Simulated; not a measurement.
# Pr2B4Rh6, PBE +U: a self-consistent calculation at fixed positions

Program: an electronic-structure code (development build), plane waves with its own PAW datasets. The cell is a known structure type with other elements put in, at an estimated volume. It was generated, and needn't be a real material.

## Input

Lengths are in Å, energies in eV and positions fractional. Keys for the starting density, mixing and convergence are left out.

```yaml
crystal:
  lattice:
    - [2.77770731, 4.81112797, 3.05883995]
    - [-2.77770731, 4.81112797, 0.0]
    - [2.77770731, 4.81112797, -3.05883995]
  atoms:
    - { symbol: Pr, position: [0.0, 0.0, 0.0], spin: 6.99 }
    - { symbol: Pr, position: [0.5, 0.0, 0.5], spin: 6.99 }
    - { symbol: B, position: [0.16665, 0.3334, 0.16665] }
    - { symbol: B, position: [0.66665, 0.3334, 0.66665] }
    - { symbol: B, position: [0.3333, 0.6667, 0.3333] }
    - { symbol: B, position: [0.8333, 0.6667, 0.8333] }
    - { symbol: Rh, position: [0.0, 0.5, 0.5], spin: 4.89 }
    - { symbol: Rh, position: [0.5, 0.5, 0.0], spin: 4.89 }
    - { symbol: Rh, position: [0.0, 0.0, 0.5], spin: 4.89 }
    - { symbol: Rh, position: [0.5, 0.0, 0.0], spin: 4.89 }
    - { symbol: Rh, position: [0.25, 0.5, 0.75], spin: 4.89 }
    - { symbol: Rh, position: [0.75, 0.5, 0.25], spin: 4.89 }
kpoints:
  mp_grid: { grid: [4, 4, 4], shift: [0.5, 0.0, 0.5] }
magnetization:
  spin_polarized: true
scf:
  occupations: { method: gaussian, width: 0.088 }
  lower_state_search: "off"
hamiltonian:
  pseudopotentials: { kind: paw }
  xc: pbe
  hubbard:
    projectors: all-electron-ortho-atomic
    sites: [{ species: Pr, l: f, u: 5.55, j: 0.95 }]
basis:
  ecutwfc: 420
```

## Result

- Free energy: -52917.6625 eV per cell, -4409.8052 eV per atom (its zero depends on the PAW datasets)
- Valence electrons: 140
- Spin: collinear
- Total spin moment of the cell: about 0.3 μB

Electrons near each atom are the smooth valence density's integral over a sphere (radii in Å: Pr 1.40, B 1.15, Rh 1.40). The spheres may overlap, only waves up to 11 Å⁻¹ are summed, and the values aren't ionic charges. The spin moments are the program's own, from other spheres that don't overlap.

| Atom | Electrons | Spin moment, μB |
|---|---|---|
| Pr 1 | 10.52 | 0.08 |
| Pr 2 | 10.52 | 0.08 |
| B 3 | 2.97 | 0.00 |
| B 4 | 2.97 | 0.00 |
| B 5 | 2.97 | 0.00 |
| B 6 | 2.97 | 0.00 |
| Rh 7 | 16.58 | 0.00 |
| Rh 8 | 16.58 | 0.00 |
| Rh 9 | 16.58 | 0.00 |
| Rh 10 | 16.58 | 0.00 |
| Rh 11 | 16.58 | 0.00 |
| Rh 12 | 16.58 | 0.00 |

Long-wave Fourier components of the smooth valence density, as the integral over the cell of the density times exp(-iG·r), in electrons:

| h k l | d, Å | Re | Im |
|---|---|---|---|
| 0 1 0 | 4.811 | -14.4 | 0.00 |
| 1 0 1 | 4.811 | -14.4 | 0.00 |
| 1 1 1 | 4.811 | -14.4 | 0.00 |
| 1 0 -1 | 3.059 | -48.1 | 0.00 |
| 1 -1 1 | 2.778 | -5.68 | 0.00 |
| 1 2 1 | 2.778 | -5.71 | 0.00 |
| 2 1 2 | 2.778 | -5.68 | 0.00 |
| 0 0 2 | 2.581 | 25.2 | 0.00 |
| 1 1 -1 | 2.581 | 25.2 | 0.00 |
| 1 -1 -1 | 2.581 | 25.2 | 0.00 |
| 2 0 0 | 2.581 | 25.2 | 0.00 |
| 0 1 2 | 2.581 | 25.2 | 0.00 |
| 2 1 0 | 2.581 | 25.2 | 0.00 |
| 0 2 0 | 2.406 | 57.1 | 0.00 |

This state isn't known to be the ground state. An open f shell has many self-consistent states, and a run often ends in a higher one.
